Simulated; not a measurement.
# MgAlF5Ga2MnCo, r2SCAN: a self-consistent calculation at fixed positions

Program: an electronic-structure code (development build), plane waves with its own PAW datasets. The cell is a stack of two films. It was generated, and needn't be a real material.

## Input

Lengths are in Å, energies in eV and positions fractional. Keys for the starting density, mixing and convergence are left out.

```yaml
crystal:
  lattice:
    - [3.813566, -0.013265, 0.103348]
    - [1.892386, 4.192108, 0.117719]
    - [0.22863, 0.134615, 8.419275]
  atoms:
    - { symbol: Mg, position: [0.455662, 0.888597, 0.356357] }
    - { symbol: Al, position: [0.771905, 0.306969, 0.074259] }
    - { symbol: F, position: [0.693222, 0.575607, 0.201422] }
    - { symbol: F, position: [0.338685, 0.167568, 0.503714] }
    - { symbol: F, position: [0.295741, 0.263544, 0.05781] }
    - { symbol: F, position: [0.117848, 0.675969, 0.501687] }
    - { symbol: F, position: [0.86279, 0.057244, 0.239298] }
    - { symbol: Ga, position: [0.373834, 0.907373, 0.68209] }
    - { symbol: Ga, position: [0.032492, 0.556066, 0.831367] }
    - { symbol: Mn, position: [0.752769, 0.1946, 0.746648] }
    - { symbol: Co, position: [0.373208, 0.832966, 0.932599] }
kpoints:
  mp_grid: { grid: [5, 4, 2], shift: [0.5, 0.5, 0.0] }
magnetization:
  spin_polarized: false
scf:
  occupations: { method: methfessel_paxton, width: 0.2281 }
  lower_state_search: "off"
hamiltonian:
  pseudopotentials: { kind: paw }
  xc: r2scan
basis:
  ecutwfc: 500
```

## Result

- Free energy: -23132.4344 eV per cell, -2102.9486 eV per atom (its zero depends on the PAW datasets)
- Energy extrapolated to zero smearing: -23132.4302 eV per cell
- Valence electrons: 106
- k-points at the start of the run: 20
- Spin: not polarised

Electrons near each atom are the smooth valence density's integral over a sphere (radii in Å: Mg 1.40, Al 1.40, F 0.96, Ga 1.40, Mn 1.40, Co 1.39). The spheres may overlap, only waves up to 11 Å⁻¹ are summed, and the values aren't ionic charges.

| Atom | Electrons |
|---|---|
| Mg 1 | 9.84 |
| Al 2 | 4.57 |
| F 3 | 6.90 |
| F 4 | 6.84 |
| F 5 | 6.82 |
| F 6 | 6.70 |
| F 7 | 6.83 |
| Ga 8 | 12.92 |
| Ga 9 | 12.35 |
| Mn 10 | 14.58 |
| Co 11 | 16.92 |

Long-wave Fourier components of the smooth valence density, as its integral over the cell times exp(-iG·r), in electrons:

| h k l | d, Å | Re | Im |
|---|---|---|---|
| 0 0 1 | 8.407 | 7.08 | 19.1 |
| 0 0 2 | 4.203 | -10.5 | 9.74 |
| 0 1 0 | 4.197 | 15.9 | 9.30 |
| 0 1 1 | 3.804 | -7.92 | 3.38 |
| 0 1 -1 | 3.708 | -7.65 | 0.29 |
| 1 0 0 | 3.480 | -12.0 | -13.1 |
| 1 1 0 | 3.458 | -4.39 | -15.2 |
| 1 1 1 | 3.271 | 1.42 | -3.75 |
| 1 0 1 | 3.257 | 7.35 | 3.25 |
| 1 0 -1 | 3.175 | -6.84 | -2.12 |
| 1 1 -1 | 3.130 | 3.24 | -10.6 |
| 0 1 2 | 3.019 | -17.4 | 6.21 |
| 0 1 -2 | 2.924 | 12.0 | 7.28 |
| 0 0 3 | 2.802 | -3.58 | -0.19 |

This state isn't known to be the ground state.
